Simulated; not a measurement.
# Cr6Os2, PBE: a self-consistent calculation at fixed positions

Program: an electronic-structure code (development build), plane waves with its own PAW datasets. The cell is strained, with displaced atoms. It was generated, and needn't be a real material.

## Input

Lengths are in Å, energies in eV and positions fractional. Keys for the starting density, mixing and convergence are left out.

```yaml
crystal:
  lattice:
    - [4.724141, -0.058215, 0.000693]
    - [-0.058215, 4.503399, -0.076745]
    - [0.000693, -0.076745, 4.785908]
  atoms:
    - { symbol: Cr, position: [0.246628, 0.977417, 0.504072] }
    - { symbol: Cr, position: [0.500895, 0.74548, 0.007512] }
    - { symbol: Cr, position: [0.757726, 0.007151, 0.485786] }
    - { symbol: Cr, position: [0.498751, 0.266419, 0.007576] }
    - { symbol: Cr, position: [0.000278, 0.496186, 0.748137] }
    - { symbol: Cr, position: [0.99947, 0.504273, 0.252441] }
    - { symbol: Os, position: [0.005686, 0.006309, 0.996137] }
    - { symbol: Os, position: [0.494607, 0.494994, 0.508559] }
kpoints:
  mp_grid: { grid: [4, 4, 4], shift: [0.0, 0.5, 0.0] }
magnetization:
  spin_polarized: false
scf:
  occupations: { method: fermi_dirac }
  lower_state_search: "off"
hamiltonian:
  pseudopotentials: { kind: paw }
  xc: pbe
basis:
  ecutwfc: 420
```

## Result

- Free energy: -43035.1590 eV per cell, -5379.3949 eV per atom (its zero depends on the PAW datasets)
- Energy extrapolated to zero smearing: -43034.9800 eV per cell
- Valence electrons: 116
- k-points at the start of the run: 32
- Spin: not polarised

Electrons near each atom are the smooth valence density's integral over a sphere (radii in Å: Cr 1.40, Os 1.40). The spheres may overlap, only waves up to 11 Å⁻¹ are summed, and the values aren't ionic charges.

| Atom | Electrons |
|---|---|
| Cr 1 | 13.92 |
| Cr 2 | 13.96 |
| Cr 3 | 13.87 |
| Cr 4 | 13.99 |
| Cr 5 | 13.91 |
| Cr 6 | 13.90 |
| Os 7 | 15.15 |
| Os 8 | 15.18 |

Long-wave Fourier components of the smooth valence density, as its integral over the cell times exp(-iG·r), in electrons:

| h k l | d, Å | Re | Im |
|---|---|---|---|
| 0 0 1 | 4.784 | -0.29 | -0.88 |
| 1 0 0 | 4.723 | 0.84 | -0.90 |
| 0 1 0 | 4.500 | -1.65 | 0.33 |
| 1 0 -1 | 3.362 | -2.23 | -0.62 |
| 1 0 1 | 3.360 | 0.25 | 0.63 |
| 0 1 -1 | 3.333 | -1.45 | -0.13 |
| 1 -1 0 | 3.300 | 0.20 | 0.15 |
| 0 1 1 | 3.225 | -0.71 | -1.85 |
| 1 1 0 | 3.218 | 3.40 | -0.04 |
| 1 -1 1 | 2.747 | 3.09 | 0.58 |
| 1 1 -1 | 2.700 | -2.33 | -1.76 |
| 1 -1 -1 | 2.686 | 2.03 | -0.50 |
| 1 1 1 | 2.641 | 0.43 | -0.67 |
| 0 0 2 | 2.392 | 29.3 | -0.84 |

This state isn't known to be the ground state.
